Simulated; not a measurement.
# SeCH4, BLYP: a self-consistent calculation at fixed positions

Program: an electronic-structure code (development build), plane waves with its own PAW datasets. The system is an isolated atom, molecule or cluster in a periodic box.

## Input

Lengths are in Å, energies in eV and positions fractional. Keys for the starting density, mixing and convergence are left out.

```yaml
crystal:
  lattice:
    - [9.075897, 0.0, 0.0]
    - [0.0, 10.603577, 0.0]
    - [0.0, 0.0, 9.201631]
  atoms:
    - { symbol: Se, position: [0.431099985, 0.411855056, 0.536727922] }
    - { symbol: C, position: [0.460420368, 0.586983428, 0.497057773] }
    - { symbol: H, position: [0.575392301, 0.356464044, 0.479463102] }
    - { symbol: H, position: [0.421556917, 0.643535956, 0.589225656] }
    - { symbol: H, position: [0.583534951, 0.597576674, 0.500341092] }
    - { symbol: H, position: [0.416465049, 0.619185096, 0.410774344] }
kpoints:
  mp_grid: { grid: [1, 1, 1], shift: [0.0, 0.0, 0.0] }
magnetization:
  spin_polarized: false
scf:
  occupations: { method: fermi_dirac, width: 0.0368 }
  lower_state_search: "off"
hamiltonian:
  pseudopotentials: { kind: paw }
  xc: blyp
basis:
  ecutwfc: 420
```

## Result

- Free energy: -5795.4557 eV per cell, -965.9093 eV per atom (its zero depends on the PAW datasets)
- Energy extrapolated to zero smearing: -5795.4557 eV per cell
- Valence electrons: 24
- k-points at the start of the run: 1
- Spin: not polarised

Electrons near each atom are the smooth valence density's integral over a sphere (radii in Å: Se 1.40, C 1.06, H 0.66). The spheres may overlap, only waves up to 11 Å⁻¹ are summed, and the values aren't ionic charges.

| Atom | Electrons |
|---|---|
| Se 1 | 15.26 |
| C 2 | 4.58 |
| H 3 | 0.67 |
| H 4 | 0.87 |
| H 5 | 0.84 |
| H 6 | 1.08 |

Long-wave Fourier components of the smooth valence density, as its integral over the cell times exp(-iG·r), in electrons:

| h k l | d, Å | Re | Im |
|---|---|---|---|
| 0 1 0 | 10.604 | -19.1 | -5.04 |
| 0 0 1 | 9.202 | -22.1 | 3.31 |
| 1 0 0 | 9.076 | -20.8 | -7.39 |
| 0 1 1 | 6.950 | 19.3 | 2.03 |
| 0 1 -1 | 6.950 | 15.9 | 7.44 |
| 1 1 0 | 6.895 | 14.4 | 10.3 |
| 1 -1 0 | 6.895 | 18.8 | 1.74 |
| 1 0 1 | 6.462 | 20.5 | 3.86 |
| 1 0 -1 | 6.462 | 17.8 | 9.64 |
| 1 1 1 | 5.518 | -15.8 | -7.87 |
| 1 1 -1 | 5.518 | -10.7 | -11.2 |
| 1 -1 1 | 5.518 | -17.0 | 1.58 |
| 1 -1 -1 | 5.518 | -17.8 | -4.56 |
| 0 2 0 | 5.302 | 7.72 | 7.95 |

This state isn't known to be the ground state.
